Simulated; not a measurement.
# TaS2Li, PBE: a self-consistent calculation at fixed positions

Program: an electronic-structure code (development build), plane waves with its own PAW datasets. The cell is a known structure type with other elements put in, at an estimated volume. It was generated, and needn't be a real material.

## Input

Lengths are in Å, energies in eV and positions fractional. Keys for the starting density, mixing and convergence are left out.

```yaml
crystal:
  lattice:
    - [3.453761, 0.0, 0.0]
    - [-1.726881, 2.991047, 0.0]
    - [0.0, 0.0, 5.775592]
  atoms:
    - { symbol: Ta, position: [0.0, 0.0, 0.0] }
    - { symbol: S, position: [0.3333, 0.6667, 0.25] }
    - { symbol: S, position: [0.6667, 0.3333, 0.75] }
    - { symbol: Li, position: [0.0, 0.0, 0.5] }
kpoints:
  mp_grid: { grid: [6, 6, 3], shift: [0.0, 0.0, 0.5] }
magnetization:
  spin_polarized: false
scf:
  occupations: { method: fermi_dirac }
  lower_state_search: "off"
hamiltonian:
  pseudopotentials: { kind: paw }
  xc: pbe
basis:
  ecutwfc: 420
```

## Result

- Free energy: -11945.3269 eV per cell, -2986.3317 eV per atom (its zero depends on the PAW datasets)
- Energy extrapolated to zero smearing: -11945.3095 eV per cell
- Valence electrons: 28
- k-points at the start of the run: 34
- Spin: not polarised

Electrons near each atom are the smooth valence density's integral over a sphere (radii in Å: Ta 1.40, S 1.32, Li 1.40). The spheres may overlap, only waves up to 11 Å⁻¹ are summed, and the values aren't ionic charges.

| Atom | Electrons |
|---|---|
| Ta 1 | 11.42 |
| S 2 | 5.65 |
| S 3 | 5.65 |
| Li 4 | 3.16 |

Long-wave Fourier components of the smooth valence density, as the integral over the cell of the density times exp(-iG·r), in electrons:

| h k l | d, Å | Re | Im |
|---|---|---|---|
| 0 0 1 | 5.776 | 8.01 | 0.00 |
| 0 1 0 | 2.991 | 5.80 | 0.00 |
| 1 0 0 | 2.991 | 5.80 | 0.00 |
| 1 -1 0 | 2.991 | 5.80 | 0.00 |
| 0 0 2 | 2.888 | 3.03 | 0.00 |
| 0 1 1 | 2.656 | 7.48 | 0.00 |
| 0 1 -1 | 2.656 | 0.25 | 0.00 |
| 1 0 1 | 2.656 | 0.25 | 0.00 |
| 1 0 -1 | 2.656 | 7.48 | 0.00 |
| 1 -1 1 | 2.656 | 7.48 | 0.00 |
| 1 -1 -1 | 2.656 | 0.26 | 0.00 |
| 0 1 2 | 2.078 | 6.16 | 0.00 |
| 0 1 -2 | 2.078 | 6.14 | 0.00 |
| 1 0 2 | 2.078 | 6.14 | 0.00 |

This state isn't known to be the ground state.
